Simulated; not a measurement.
# K2NaF6Mo, BLYP: a self-consistent calculation at fixed positions

Program: an electronic-structure code (development build), plane waves with its own PAW datasets. The cell is a slab in vacuum. It was generated, and needn't be a real material.

## Input

Lengths are in Å, energies in eV and positions fractional. Keys for the starting density, mixing and convergence are left out.

```yaml
crystal:
  lattice:
    - [10.468055, 0.0, 0.0]
    - [-1.735919, -5.802507, 0.0]
    - [0.0, 0.0, 15.4736]
  atoms:
    - { symbol: K, position: [0.969162, 0.417064, 0.106378] }
    - { symbol: K, position: [0.691971, 0.783677, 0.022392] }
    - { symbol: Na, position: [0.325633, 0.592402, 0.063579] }
    - { symbol: F, position: [0.688787, 0.276854, 0.029222] }
    - { symbol: F, position: [0.183747, 0.78578, 0.020102] }
    - { symbol: F, position: [0.974516, 0.943816, 0.102518] }
    - { symbol: F, position: [0.468204, 0.420779, 0.106528] }
    - { symbol: F, position: [0.181672, 0.273796, 0.02173] }
    - { symbol: F, position: [0.474634, 0.923435, 0.103655] }
    - { symbol: Mo, position: [0.597623, 0.237234, 0.146036] }
kpoints:
  mp_grid: { grid: [2, 3, 1], shift: [0.5, 0.5, 0.0] }
magnetization:
  spin_polarized: false
scf:
  occupations: { method: fermi_dirac, width: 0.0342 }
  lower_state_search: "off"
hamiltonian:
  pseudopotentials: { kind: paw }
  xc: blyp
basis:
  ecutwfc: 420
```

## Result

- Free energy: -14409.2510 eV per cell, -1440.9251 eV per atom (its zero depends on the PAW datasets)
- Energy extrapolated to zero smearing: -14409.1647 eV per cell
- Valence electrons: 83
- k-points at the start of the run: 3
- Spin: not polarised

Electrons near each atom are the smooth valence density's integral over a sphere (radii in Å: K 1.40, Na 1.40, F 0.96, Mo 1.40). The spheres may overlap, only waves up to 11 Å⁻¹ are summed, and the values aren't ionic charges.

| Atom | Electrons |
|---|---|
| K 1 | 7.77 |
| K 2 | 7.77 |
| Na 3 | 8.44 |
| F 4 | 6.65 |
| F 5 | 6.52 |
| F 6 | 6.55 |
| F 7 | 6.65 |
| F 8 | 6.53 |
| F 9 | 6.65 |
| Mo 10 | 12.38 |

Long-wave Fourier components of the smooth valence density, as the integral over the cell of the density times exp(-iG·r), in electrons:

| h k l | d, Å | Re | Im |
|---|---|---|---|
| 0 0 1 | 15.474 | 69.2 | -36.5 |
| 1 0 0 | 10.029 | -12.5 | 0.98 |
| 1 0 1 | 8.416 | -4.72 | 7.40 |
| 1 0 -1 | 8.416 | -11.8 | -10.6 |
| 0 0 2 | 7.737 | 37.3 | -53.9 |
| 1 0 2 | 6.126 | 3.18 | 4.84 |
| 1 0 -2 | 6.126 | -1.73 | -17.6 |
| 0 1 0 | 5.803 | -4.48 | -8.01 |
| 1 -1 0 | 5.793 | -7.55 | 0.27 |
| 0 1 1 | 5.433 | -12.4 | -1.68 |
| 0 1 -1 | 5.433 | 4.06 | -5.20 |
| 1 -1 1 | 5.426 | -7.63 | 8.85 |
| 1 -1 -1 | 5.426 | -1.38 | -3.21 |
| 0 0 3 | 5.158 | 6.48 | -47.6 |

This state isn't known to be the ground state.
